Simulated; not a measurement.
# Pb4Gd4Ni4, r2SCAN: a self-consistent calculation at fixed positions

Program: an electronic-structure code (development build), plane waves with its own PAW datasets. The cell is a known structure type with other elements put in, at an estimated volume. It was generated, and needn't be a real material.

## Input

Lengths are in Å, energies in eV and positions fractional. Keys for the starting density, mixing and convergence are left out.

```yaml
crystal:
  lattice:
    - [7.548597, 0.0, 0.0]
    - [0.0, 4.672892, 0.0]
    - [0.0, 0.0, 8.0138]
  atoms:
    - { symbol: Pb, position: [0.301, 0.25, 0.41] }
    - { symbol: Pb, position: [0.199, 0.75, 0.91] }
    - { symbol: Pb, position: [0.801, 0.25, 0.09] }
    - { symbol: Pb, position: [0.699, 0.75, 0.59] }
    - { symbol: Gd, position: [0.0, 0.25, 0.7] }
    - { symbol: Gd, position: [0.5, 0.75, 0.2] }
    - { symbol: Gd, position: [0.5, 0.25, 0.8] }
    - { symbol: Gd, position: [0.0, 0.75, 0.3] }
    - { symbol: Ni, position: [0.199, 0.25, 0.09] }
    - { symbol: Ni, position: [0.301, 0.75, 0.59] }
    - { symbol: Ni, position: [0.699, 0.25, 0.41] }
    - { symbol: Ni, position: [0.801, 0.75, 0.91] }
kpoints:
  mp_grid: { grid: [3, 4, 3], shift: [0.0, 0.0, 0.0] }
magnetization:
  spin_polarized: false
scf:
  occupations: { method: gaussian, width: 0.1633 }
  lower_state_search: standard
hamiltonian:
  pseudopotentials: { kind: paw }
  xc: r2scan
basis:
  ecutwfc: 500
```

## Result

- Free energy: -108422.5597 eV per cell, -9035.2133 eV per atom (its zero depends on the PAW datasets)
- Energy extrapolated to zero smearing: -108422.4377 eV per cell
- Valence electrons: 200
- k-points at the start of the run: 19 (the crystal's symmetry wasn't imposed)
- Spin: not polarised

Electrons near each atom are the smooth valence density's integral over a sphere (radii in Å: Pb 1.40, Gd 1.40, Ni 1.38). The spheres may overlap, only waves up to 11 Å⁻¹ are summed, and the values aren't ionic charges.

| Atom | Electrons |
|---|---|
| Pb 1 | 12.24 |
| Pb 2 | 12.24 |
| Pb 3 | 12.24 |
| Pb 4 | 12.24 |
| Gd 5 | 15.78 |
| Gd 6 | 15.78 |
| Gd 7 | 15.78 |
| Gd 8 | 15.78 |
| Ni 9 | 17.45 |
| Ni 10 | 17.45 |
| Ni 11 | 17.45 |
| Ni 12 | 17.45 |

Long-wave Fourier components of the smooth valence density, as its integral over the cell times exp(-iG·r), in electrons:

| h k l | d, Å | Re | Im |
|---|---|---|---|
| 1 0 1 | 5.495 | 11.3 | 0.00 |
| 1 0 -1 | 5.495 | 11.3 | 0.00 |
| 0 1 1 | 4.037 | -4.54 | 0.00 |
| 0 1 -1 | 4.037 | 4.55 | 0.00 |
| 0 0 2 | 4.007 | 0.78 | 0.00 |
| 2 0 0 | 3.774 | -28.3 | 0.00 |
| 1 1 1 | 3.560 | -18.9 | 0.00 |
| 1 1 -1 | 3.560 | -18.9 | 0.00 |
| 1 -1 1 | 3.560 | 18.9 | 0.00 |
| 1 -1 -1 | 3.560 | 18.9 | 0.00 |
| 1 0 2 | 3.539 | -20.3 | 0.00 |
| 1 0 -2 | 3.539 | 20.3 | 0.00 |
| 2 0 1 | 3.414 | -7.56 | 0.00 |
| 2 0 -1 | 3.414 | 7.56 | 0.00 |

This state isn't known to be the ground state.
